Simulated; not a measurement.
# Au4La2, a composed functional: a self-consistent calculation at fixed positions

Program: an electronic-structure code (development build), plane waves with its own PAW datasets. The cell is a known structure type with other elements put in, at an estimated volume. It was generated, and needn't be a real material.

## Input

Lengths are in Å, energies in eV and positions fractional. Keys for the starting density, mixing and convergence are left out.

```yaml
crystal:
  lattice:
    - [0.0, 4.030658, 4.030658]
    - [4.030658, 0.0, 4.030658]
    - [4.030658, 4.030658, 0.0]
  atoms:
    - { symbol: Au, position: [0.625, 0.625, 0.625] }
    - { symbol: Au, position: [0.125, 0.625, 0.625] }
    - { symbol: Au, position: [0.625, 0.625, 0.125] }
    - { symbol: Au, position: [0.625, 0.125, 0.625] }
    - { symbol: La, position: [0.0, 0.0, 0.0] }
    - { symbol: La, position: [0.25, 0.25, 0.25] }
kpoints:
  mp_grid: { grid: [2, 2, 2], shift: [0, 0, 0] }
magnetization:
  spin_polarized: false
scf:
  occupations: { method: methfessel_paxton, width: 0.0135 }
hamiltonian:
  pseudopotentials: { kind: paw }
  xc: { exchange: pbe, correlation: pbe, exx: { coeff: 0.072 } }
basis:
  ecutwfc: 420
```

## Result

The hybrid ran on the mesh above. Its free energy and density were then corrected to a 4×4×4 mesh, by adding the change that a PBE run showed between the two meshes.

- Free energy: -65102.4777 eV per cell, -10850.4129 eV per atom (its zero depends on the PAW datasets)
- Valence electrons: 98
- k-points at the start of the run: 3
- Spin: not polarised

Electrons near each atom are the smooth valence density's integral over a sphere (radii in Å: Au 1.40, La 1.40). The spheres may overlap, only waves up to 11 Å⁻¹ are summed, and the values aren't ionic charges.

| Atom | Electrons |
|---|---|
| Au 1 | 17.93 |
| Au 2 | 17.93 |
| Au 3 | 17.93 |
| Au 4 | 17.93 |
| La 5 | 8.20 |
| La 6 | 8.20 |

Long-wave Fourier components of the smooth valence density, as the integral over the cell of the density times exp(-iG·r), in electrons:

| h k l | d, Å | Re | Im |
|---|---|---|---|
| 0 0 1 | 4.654 | -15.0 | 15.0 |
| 0 1 0 | 4.654 | -15.0 | 15.0 |
| 1 0 0 | 4.654 | -15.0 | 15.0 |
| 1 1 1 | 4.654 | -15.0 | -15.0 |
| 0 1 -1 | 2.850 | 7.14 | 0.00 |
| 1 0 -1 | 2.850 | 7.14 | 0.00 |
| 1 1 2 | 2.850 | 7.14 | 0.00 |
| 1 2 1 | 2.850 | 7.14 | 0.00 |
| 1 -1 0 | 2.850 | 7.14 | 0.00 |
| 2 1 1 | 2.850 | 7.14 | 0.00 |
| 0 1 2 | 2.431 | 15.8 | 15.8 |
| 0 2 1 | 2.431 | 15.8 | 15.8 |
| 1 0 2 | 2.431 | 15.8 | 15.8 |
| 1 1 -1 | 2.431 | 15.8 | -15.8 |

This state isn't known to be the ground state.
